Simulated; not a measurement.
# Ga2Ca2N2, PBE: a self-consistent calculation at fixed positions

Program: an electronic-structure code (development build), plane waves with its own PAW datasets. The cell is a slab in vacuum. It was generated, and needn't be a real material.

## Input

Lengths are in Å, energies in eV and positions fractional. Keys for the starting density, mixing and convergence are left out.

```yaml
crystal:
  lattice:
    - [3.582533, 0.0, 0.0]
    - [0.067359, 7.813646, 0.0]
    - [0.0, 0.0, 13.630155]
  atoms:
    - { symbol: Ga, position: [0.522862, 0.055308, 0.067406] }
    - { symbol: Ga, position: [0.976571, 0.906849, 0.203264] }
    - { symbol: Ca, position: [0.549942, 0.639384, 0.058599] }
    - { symbol: Ca, position: [0.017548, 0.348446, 0.19546] }
    - { symbol: "N", position: [0.506671, 0.339546, 0.078449] }
    - { symbol: "N", position: [0.978025, 0.654394, 0.216876] }
kpoints:
  mp_grid: { grid: [5, 3, 1], shift: [0.0, 0.0, 0.0] }
magnetization:
  spin_polarized: false
scf:
  occupations: { method: fermi_dirac, width: 0.0302 }
  lower_state_search: "off"
hamiltonian:
  pseudopotentials: { kind: paw }
  xc: pbe
basis:
  ecutwfc: 420
```

## Result

- Free energy: -11966.7131 eV per cell, -1994.4522 eV per atom (its zero depends on the PAW datasets)
- Energy extrapolated to zero smearing: -11966.7066 eV per cell
- Valence electrons: 56
- k-points at the start of the run: 8
- Spin: not polarised

Electrons near each atom are the smooth valence density's integral over a sphere (radii in Å: Ga 1.40, Ca 1.40, N 1.02). The spheres may overlap, only waves up to 11 Å⁻¹ are summed, and the values aren't ionic charges.

| Atom | Electrons |
|---|---|
| Ga 1 | 11.75 |
| Ga 2 | 11.96 |
| Ca 3 | 8.44 |
| Ca 4 | 8.55 |
| N 5 | 4.60 |
| N 6 | 4.55 |

Long-wave Fourier components of the smooth valence density, as its integral over the cell times exp(-iG·r), in electrons:

| h k l | d, Å | Re | Im |
|---|---|---|---|
| 0 0 1 | 13.630 | 32.8 | -37.2 |
| 0 1 0 | 7.814 | 5.38 | 2.00 |
| 0 0 2 | 6.815 | -4.05 | -32.9 |
| 0 1 1 | 6.779 | 6.09 | -4.57 |
| 0 1 -1 | 6.779 | 0.89 | 2.38 |
| 0 1 2 | 5.136 | -1.12 | -7.83 |
| 0 1 -2 | 5.136 | 1.26 | -0.50 |
| 0 0 3 | 4.543 | -10.5 | -7.25 |
| 0 1 3 | 3.928 | -6.64 | -2.04 |
| 0 1 -3 | 3.928 | 4.46 | 0.98 |
| 0 2 0 | 3.907 | 5.29 | 2.68 |
| 0 2 1 | 3.756 | 12.2 | -6.58 |
| 0 2 -1 | 3.756 | -3.05 | -1.95 |
| 1 0 0 | 3.582 | 0.19 | 4.84 |

This state isn't known to be the ground state.
